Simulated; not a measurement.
# Ba2H2I2, r2SCAN: a self-consistent calculation at fixed positions

Program: an electronic-structure code (development build), plane waves with its own PAW datasets. The cell is a known structure type with other elements put in, at an estimated volume. It was generated, and needn't be a real material.

## Input

Lengths are in Å, energies in eV and positions fractional. Keys for the starting density, mixing and convergence are left out.

```yaml
crystal:
  lattice:
    - [4.803378, 0.0, 0.0]
    - [0.0, 4.803378, 0.0]
    - [0.0, 0.0, 7.817593]
  atoms:
    - { symbol: Ba, position: [0.0, 0.5, 0.175] }
    - { symbol: Ba, position: [0.5, 0.0, 0.825] }
    - { symbol: H, position: [0.0, 0.0, 0.0] }
    - { symbol: H, position: [0.5, 0.5, 0.0] }
    - { symbol: I, position: [0.0, 0.5, 0.67] }
    - { symbol: I, position: [0.5, 0.0, 0.33] }
kpoints:
  mp_grid: { grid: [4, 4, 3], shift: [0.5, 0.5, 0.5] }
magnetization:
  spin_polarized: false
scf:
  occupations: { method: fermi_dirac }
  lower_state_search: "off"
hamiltonian:
  pseudopotentials: { kind: paw }
  xc: r2scan
basis:
  ecutwfc: 500
```

## Result

- Free energy: -27025.5068 eV per cell, -4504.2511 eV per atom (its zero depends on the PAW datasets)
- Energy extrapolated to zero smearing: -27025.5068 eV per cell
- Valence electrons: 56
- k-points at the start of the run: 6
- Spin: not polarised

Electrons near each atom are the smooth valence density's integral over a sphere (radii in Å: Ba 1.40, H 0.66, I 1.40). The spheres may overlap, only waves up to 11 Å⁻¹ are summed, and the values aren't ionic charges.

| Atom | Electrons |
|---|---|
| Ba 1 | 7.31 |
| Ba 2 | 7.31 |
| H 3 | 0.63 |
| H 4 | 0.63 |
| I 5 | 15.15 |
| I 6 | 15.15 |

Long-wave Fourier components of the smooth valence density, as its integral over the cell times exp(-iG·r), in electrons:

| h k l | d, Å | Re | Im |
|---|---|---|---|
| 0 0 1 | 7.818 | -5.53 | 0.00 |
| 0 1 1 | 4.093 | 0.00 | -12.8 |
| 0 1 -1 | 4.093 | 0.00 | 12.8 |
| 1 0 1 | 4.093 | 0.00 | 12.8 |
| 1 0 -1 | 4.093 | 0.00 | -12.8 |
| 0 0 2 | 3.909 | -17.1 | 0.00 |
| 1 1 0 | 3.397 | -28.9 | 0.00 |
| 1 -1 0 | 3.397 | -28.9 | 0.00 |
| 1 1 1 | 3.115 | 8.48 | 0.00 |
| 1 1 -1 | 3.115 | 8.48 | 0.00 |
| 1 -1 1 | 3.115 | 8.48 | 0.00 |
| 1 -1 -1 | 3.115 | 8.48 | 0.00 |
| 0 1 2 | 3.032 | 0.00 | 22.9 |
| 0 1 -2 | 3.032 | 0.00 | -22.9 |

This state isn't known to be the ground state.
